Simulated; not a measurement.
# SrPt3Al2, PBE: a self-consistent calculation at fixed positions

Program: an electronic-structure code (development build), plane waves with its own PAW datasets. The cell is strained, with displaced atoms. It was generated, and needn't be a real material.

## Input

Lengths are in Å, energies in eV and positions fractional. Keys for the starting density, mixing and convergence are left out.

```yaml
crystal:
  lattice:
    - [5.541398, 0.000218, 0.00555]
    - [-2.77051, 4.783877, -0.006448]
    - [0.003816, -0.002917, 3.791786]
  atoms:
    - { symbol: Sr, position: [0.986696, 0.990917, 0.024864] }
    - { symbol: Pt, position: [0.505468, 0.008491, 0.50369] }
    - { symbol: Pt, position: [0.505517, 0.48803, 0.511769] }
    - { symbol: Pt, position: [0.001686, 0.504196, 0.495386] }
    - { symbol: Al, position: [0.669288, 0.322851, 0.997202] }
    - { symbol: Al, position: [0.325259, 0.657734, 0.003574] }
kpoints:
  mp_grid: { grid: [4, 4, 5], shift: [0.0, 0.0, 0.0] }
magnetization:
  spin_polarized: false
scf:
  occupations: { method: cold, width: 0.0925 }
  lower_state_search: "off"
hamiltonian:
  pseudopotentials: { kind: paw }
  xc: pbe
basis:
  ecutwfc: 420
```

## Result

- Free energy: -42193.6947 eV per cell, -7032.2824 eV per atom (its zero depends on the PAW datasets)
- Energy extrapolated to zero smearing: -42193.6944 eV per cell
- Valence electrons: 70
- k-points at the start of the run: 42
- Spin: not polarised

Electrons near each atom are the smooth valence density's integral over a sphere (radii in Å: Sr 1.40, Pt 1.40, Al 1.40). The spheres may overlap, only waves up to 11 Å⁻¹ are summed, and the values aren't ionic charges.

| Atom | Electrons |
|---|---|
| Sr 1 | 8.15 |
| Pt 2 | 17.31 |
| Pt 3 | 17.28 |
| Pt 4 | 17.31 |
| Al 5 | 2.95 |
| Al 6 | 2.76 |

Long-wave Fourier components of the smooth valence density, as its integral over the cell times exp(-iG·r), in electrons:

| h k l | d, Å | Re | Im |
|---|---|---|---|
| 1 0 0 | 4.795 | -9.11 | 1.42 |
| 1 -1 0 | 4.795 | -9.38 | -1.86 |
| 0 1 0 | 4.784 | -9.16 | -1.19 |
| 0 0 1 | 3.792 | -30.9 | -0.04 |
| 1 -1 1 | 2.978 | 15.0 | 1.84 |
| 1 0 1 | 2.976 | 14.7 | -2.35 |
| 0 1 -1 | 2.974 | 14.6 | 2.27 |
| 1 0 -1 | 2.973 | 14.7 | 1.84 |
| 1 -1 -1 | 2.971 | 14.7 | 1.53 |
| 0 1 1 | 2.969 | 14.8 | 0.38 |
| 2 -1 0 | 2.771 | -5.22 | 1.69 |
| 1 1 0 | 2.764 | -5.29 | 2.32 |
| 1 -2 0 | 2.764 | -5.11 | 1.33 |
| 2 0 0 | 2.398 | 28.4 | -0.84 |

This state isn't known to be the ground state.
